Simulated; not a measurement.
# Cs, PBE: a self-consistent calculation at fixed positions

Program: an electronic-structure code (development build), plane waves with its own PAW datasets. The system is an isolated atom, molecule or cluster in a periodic box.

## Input

Lengths are in Å, energies in eV and positions fractional. Keys for the starting density, mixing and convergence are left out.

```yaml
crystal:
  lattice:
    - [9.836621, 0.0, 0.0]
    - [0.0, 10.580041, 0.0]
    - [0.0, 0.0, 11.197133]
  atoms:
    - { symbol: Cs, position: [0.495967, 0.130274, 0.805294] }
kpoints:
  mp_grid: { grid: [1, 1, 1], shift: [0.0, 0.0, 0.0] }
magnetization:
  spin_polarized: false
scf:
  occupations: { method: cold, width: 0.1997 }
  lower_state_search: "off"
hamiltonian:
  pseudopotentials: { kind: paw }
  xc: pbe
basis:
  ecutwfc: 420
```

## Result

- Free energy: -5670.1133 eV per cell, -5670.1133 eV per atom (its zero depends on the PAW datasets)
- Energy extrapolated to zero smearing: -5670.0914 eV per cell
- Valence electrons: 9
- k-points at the start of the run: 1
- Spin: not polarised

Electrons near each atom are the smooth valence density's integral over a sphere (radii in Å: Cs 1.40). The spheres may overlap, only waves up to 11 Å⁻¹ are summed, and the values aren't ionic charges.

| Atom | Electrons |
|---|---|
| Cs 1 | 6.65 |

Long-wave Fourier components of the smooth valence density, as its integral over the cell times exp(-iG·r), in electrons:

| h k l | d, Å | Re | Im |
|---|---|---|---|
| 0 0 1 | 11.197 | 2.73 | 7.54 |
| 0 1 0 | 10.580 | 5.40 | -5.78 |
| 1 0 0 | 9.837 | -7.73 | -0.20 |
| 0 1 1 | 7.690 | 6.62 | 2.84 |
| 0 1 -1 | 7.690 | -3.27 | -6.41 |
| 1 0 1 | 7.390 | -2.24 | -6.70 |
| 1 0 -1 | 7.390 | -2.57 | 6.58 |
| 1 1 0 | 7.204 | -4.90 | 4.98 |
| 1 -1 0 | 7.204 | -4.64 | -5.22 |
| 1 1 1 | 6.058 | -5.85 | -2.68 |
| 1 1 -1 | 6.058 | 2.77 | 5.81 |
| 1 -1 1 | 6.058 | 3.06 | -5.66 |
| 1 -1 -1 | 6.058 | -5.97 | 2.38 |
| 0 0 2 | 5.599 | -4.75 | 3.96 |

This state isn't known to be the ground state.
